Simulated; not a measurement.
# Sb2Cd2K2, PBE: a self-consistent calculation at fixed positions

Program: an electronic-structure code (development build), plane waves with its own PAW datasets. The cell is a known structure type with other elements put in, then strained and with its atoms displaced. It was generated, and needn't be a real material.

## Input

Lengths are in Å, energies in eV and positions fractional. Keys for the starting density, mixing and convergence are left out.

```yaml
crystal:
  lattice:
    - [2.325113, 4.045233, -0.04222]
    - [-2.404428, 4.091026, 0.004503]
    - [-0.103443, -0.048211, 10.071449]
  atoms:
    - { symbol: Sb, position: [0.27446, 0.310967, 0.257659] }
    - { symbol: Sb, position: [0.689371, 0.649465, 0.771939] }
    - { symbol: Cd, position: [0.405746, 0.288388, 0.778683] }
    - { symbol: Cd, position: [0.729952, 0.623199, 0.237755] }
    - { symbol: K, position: [0.05921, 0.944927, 0.009008] }
    - { symbol: K, position: [0.085513, 0.963249, 0.512589] }
kpoints:
  mp_grid: { grid: [5, 5, 2], shift: [0.0, 0.0, 0.5] }
magnetization:
  spin_polarized: false
scf:
  occupations: { method: fermi_dirac }
  lower_state_search: "off"
hamiltonian:
  pseudopotentials: { kind: paw }
  xc: pbe
basis:
  ecutwfc: 420
```

## Result

- Free energy: -32553.7372 eV per cell, -5425.6229 eV per atom (its zero depends on the PAW datasets)
- Energy extrapolated to zero smearing: -32553.7293 eV per cell
- Valence electrons: 88
- k-points at the start of the run: 25
- Spin: not polarised

Electrons near each atom are the smooth valence density's integral over a sphere (radii in Å: Sb 1.40, Cd 1.40, K 1.40). The spheres may overlap, only waves up to 11 Å⁻¹ are summed, and the values aren't ionic charges.

| Atom | Electrons |
|---|---|
| Sb 1 | 13.45 |
| Sb 2 | 13.25 |
| Cd 3 | 18.86 |
| Cd 4 | 19.04 |
| K 5 | 7.86 |
| K 6 | 7.83 |

Long-wave Fourier components of the smooth valence density, as the integral over the cell of the density times exp(-iG·r), in electrons:

| h k l | d, Å | Re | Im |
|---|---|---|---|
| 0 0 1 | 10.070 | 6.21 | -0.18 |
| 0 0 2 | 5.035 | -42.9 | 6.02 |
| 0 1 0 | 4.123 | -13.9 | -2.08 |
| 1 1 0 | 4.067 | -18.1 | -3.56 |
| 1 0 0 | 4.053 | -9.63 | 0.64 |
| 0 1 1 | 3.833 | 4.64 | 5.73 |
| 0 1 -1 | 3.799 | -9.35 | -4.76 |
| 1 0 -1 | 3.790 | -5.87 | 15.2 |
| 1 1 -1 | 3.784 | 10.2 | -5.86 |
| 1 1 1 | 3.759 | -13.5 | 9.43 |
| 1 0 1 | 3.732 | 1.05 | -10.3 |
| 0 0 3 | 3.357 | -13.1 | 2.75 |
| 0 1 2 | 3.210 | 37.5 | 4.59 |
| 1 0 -2 | 3.192 | 24.0 | -3.94 |

This state isn't known to be the ground state.
